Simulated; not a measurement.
# SbSn3, revPBE: a self-consistent calculation at fixed positions

Program: an electronic-structure code (development build), plane waves with its own PAW datasets. The cell is a known structure type with other elements put in, at an estimated volume, with no exact symmetry. It was generated, and needn't be a real material.

## Input

Lengths are in Å, energies in eV and positions fractional. Keys for the starting density, mixing and convergence are left out.

```yaml
crystal:
  lattice:
    - [4.63119181, -0.01624805, 0.03071893]
    - [-0.01624805, 4.63714104, -0.22017028]
    - [0.03071893, -0.22017028, 4.5445227]
  atoms:
    - { symbol: Sb, position: [0.068494, 0.033483, 0.007013] }
    - { symbol: Sn, position: [0.010105, 0.429263, 0.435051] }
    - { symbol: Sn, position: [0.590049, 0.000534, 0.487306] }
    - { symbol: Sn, position: [0.479221, 0.541212, 0.104137] }
kpoints:
  mp_grid: { grid: [4, 4, 4], shift: [0.5, 0.0, 0.5] }
magnetization:
  spin_polarized: false
scf:
  occupations: { method: fermi_dirac }
  lower_state_search: "off"
hamiltonian:
  pseudopotentials: { kind: paw }
  xc: revpbe
basis:
  ecutwfc: 420
```

## Result

- Free energy: -24578.9155 eV per cell, -6144.7289 eV per atom (its zero depends on the PAW datasets)
- Energy extrapolated to zero smearing: -24578.8850 eV per cell
- Valence electrons: 57
- k-points at the start of the run: 32
- Spin: not polarised

Electrons near each atom are the smooth valence density's integral over a sphere (radii in Å: Sb 1.40, Sn 1.40). The spheres may overlap, only waves up to 11 Å⁻¹ are summed, and the values aren't ionic charges.

| Atom | Electrons |
|---|---|
| Sb 1 | 13.20 |
| Sn 2 | 12.47 |
| Sn 3 | 12.30 |
| Sn 4 | 12.38 |

Long-wave Fourier components of the smooth valence density, as its integral over the cell times exp(-iG·r), in electrons:

| h k l | d, Å | Re | Im |
|---|---|---|---|
| 1 0 0 | 4.631 | 1.57 | -1.16 |
| 0 1 0 | 4.621 | 1.98 | -4.35 |
| 0 0 1 | 4.529 | -0.45 | -12.1 |
| 0 1 -1 | 3.401 | 1.38 | -4.00 |
| 1 -1 0 | 3.281 | 2.33 | 10.2 |
| 1 1 0 | 3.261 | 0.84 | -5.34 |
| 1 0 1 | 3.259 | 0.35 | -6.96 |
| 1 0 -1 | 3.217 | 1.79 | -10.9 |
| 0 1 1 | 3.090 | 0.89 | 9.93 |
| 1 -1 1 | 2.760 | 29.5 | -8.38 |
| 1 1 -1 | 2.723 | 26.5 | -5.53 |
| 1 1 1 | 2.576 | 22.1 | -8.15 |
| 1 -1 -1 | 2.565 | 20.9 | -5.05 |
| 2 0 0 | 2.315 | 19.4 | -10.1 |

This state isn't known to be the ground state.
